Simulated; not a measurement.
# Er, PBE: a self-consistent calculation at fixed positions

Program: an electronic-structure code (development build), plane waves with its own PAW datasets. The cell is a known structure type with other elements put in, then strained and with its atoms displaced. It was generated, and needn't be a real material.

## Input

Lengths are in Å, energies in eV and positions fractional. Keys for the starting density, mixing and convergence are left out.

```yaml
crystal:
  lattice:
    - [-0.007032, 2.850784, 2.850549]
    - [2.869415, 0.006504, 2.837013]
    - [2.851044, 2.818876, 0.024875]
  atoms:
    - { symbol: Er, position: [0.004251, 0.105302, 0.058374] }
kpoints:
  mp_grid: { grid: [5, 6, 6], shift: [0.5, 0.5, 0.5] }
magnetization:
  spin_polarized: false
scf:
  occupations: { method: fermi_dirac }
  lower_state_search: "off"
hamiltonian:
  pseudopotentials: { kind: paw }
  xc: pbe
basis:
  ecutwfc: 420
```

## Result

- Free energy: -12086.0616 eV per cell, -12086.0616 eV per atom (its zero depends on the PAW datasets)
- Energy extrapolated to zero smearing: -12085.7695 eV per cell
- Valence electrons: 22
- k-points at the start of the run: 90
- Spin: not polarised

Electrons near each atom are the smooth valence density's integral over a sphere (radii in Å: Er 1.40). The spheres may overlap, only waves up to 11 Å⁻¹ are summed, and the values aren't ionic charges.

| Atom | Electrons |
|---|---|
| Er 1 | 19.87 |

Long-wave Fourier components of the smooth valence density, as its integral over the cell times exp(-iG·r), in electrons:

| h k l | d, Å | Re | Im |
|---|---|---|---|
| 1 0 0 | 3.302 | 15.4 | -0.41 |
| 1 1 1 | 3.291 | 7.56 | -13.3 |
| 0 1 0 | 3.281 | 12.1 | -9.41 |
| 0 0 1 | 3.253 | 14.2 | -5.47 |
| 0 1 1 | 2.864 | 7.32 | -12.2 |
| 1 0 1 | 2.831 | 13.0 | -5.40 |
| 1 1 0 | 2.831 | 10.9 | -8.95 |
| 1 -1 0 | 2.022 | 8.49 | 6.25 |
| 1 2 1 | 2.017 | -1.53 | -10.4 |
| 2 1 1 | 2.016 | 4.93 | -9.27 |
| 1 0 -1 | 2.009 | 9.86 | 3.49 |
| 1 1 2 | 2.004 | 1.55 | -10.3 |
| 0 1 -1 | 1.988 | 9.89 | -3.00 |
| 1 -1 -1 | 1.728 | 4.62 | 7.22 |

This state isn't known to be the ground state.
